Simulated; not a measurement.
# Tl4V2O7, PBE: a self-consistent calculation at fixed positions

Program: an electronic-structure code (development build), plane waves with its own PAW datasets. The cell is disordered. It was generated, and needn't be a real material.

## Input

Lengths are in Å, energies in eV and positions fractional. Keys for the starting density, mixing and convergence are left out.

```yaml
crystal:
  lattice:
    - [6.731875, -0.502852, -1.292562]
    - [-0.89991, 6.49866, 0.85821]
    - [-0.959389, -0.090332, 6.426253]
  atoms:
    - { symbol: Tl, position: [0.848967, 0.475062, 0.2292] }
    - { symbol: Tl, position: [0.459123, 0.014883, 0.321164] }
    - { symbol: Tl, position: [0.359467, 0.44078, 0.93697] }
    - { symbol: Tl, position: [0.161553, 0.03043, 0.62646] }
    - { symbol: V, position: [0.934777, 0.099945, 0.979889] }
    - { symbol: V, position: [0.711722, 0.679731, 0.677097] }
    - { symbol: O, position: [0.532136, 0.115989, 0.937661] }
    - { symbol: O, position: [0.163453, 0.639598, 0.568883] }
    - { symbol: O, position: [0.261715, 0.621141, 0.298844] }
    - { symbol: O, position: [0.610918, 0.792537, 0.112983] }
    - { symbol: O, position: [0.180645, 0.749996, 0.973959] }
    - { symbol: O, position: [0.738766, 0.297105, 0.583493] }
    - { symbol: O, position: [0.244389, 0.304708, 0.31175] }
kpoints:
  mp_grid: { grid: [3, 3, 3], shift: [0.0, 0.5, 0.0] }
magnetization:
  spin_polarized: false
scf:
  occupations: { method: fermi_dirac }
  lower_state_search: "off"
hamiltonian:
  pseudopotentials: { kind: paw }
  xc: pbe
basis:
  ecutwfc: 420
```

## Result

- Free energy: -55546.5175 eV per cell, -4272.8090 eV per atom (its zero depends on the PAW datasets)
- Energy extrapolated to zero smearing: -55546.1472 eV per cell
- Valence electrons: 120
- k-points at the start of the run: 14
- Spin: not polarised

Electrons near each atom are the smooth valence density's integral over a sphere (radii in Å: Tl 1.40, V 1.40, O 0.95). The spheres may overlap, only waves up to 11 Å⁻¹ are summed, and the values aren't ionic charges.

| Atom | Electrons |
|---|---|
| Tl 1 | 11.09 |
| Tl 2 | 11.07 |
| Tl 3 | 11.09 |
| Tl 4 | 11.09 |
| V 5 | 11.29 |
| V 6 | 11.29 |
| O 7 | 5.30 |
| O 8 | 5.29 |
| O 9 | 5.20 |
| O 10 | 5.27 |
| O 11 | 5.26 |
| O 12 | 5.31 |
| O 13 | 5.30 |

Long-wave Fourier components of the smooth valence density, as the integral over the cell of the density times exp(-iG·r), in electrons:

| h k l | d, Å | Re | Im |
|---|---|---|---|
| 0 1 0 | 6.427 | -0.56 | -0.47 |
| 1 0 0 | 6.361 | -2.92 | -6.90 |
| 0 0 1 | 6.122 | 6.56 | -2.95 |
| 1 0 -1 | 5.308 | 1.14 | -2.99 |
| 1 -1 0 | 5.048 | -1.51 | -1.11 |
| 1 -1 -1 | 4.625 | 2.75 | -4.82 |
| 0 1 1 | 4.582 | -2.59 | 0.63 |
| 0 1 -1 | 4.297 | 4.79 | -8.88 |
| 1 1 0 | 4.131 | -2.06 | -5.52 |
| 1 0 1 | 3.855 | -5.40 | 7.30 |
| 1 1 -1 | 3.710 | 10.5 | -3.59 |
| 1 -1 1 | 3.428 | 11.5 | 32.3 |
| 2 0 -1 | 3.266 | 1.97 | 21.0 |
| 2 -1 -1 | 3.239 | 2.20 | 13.4 |

This state isn't known to be the ground state.
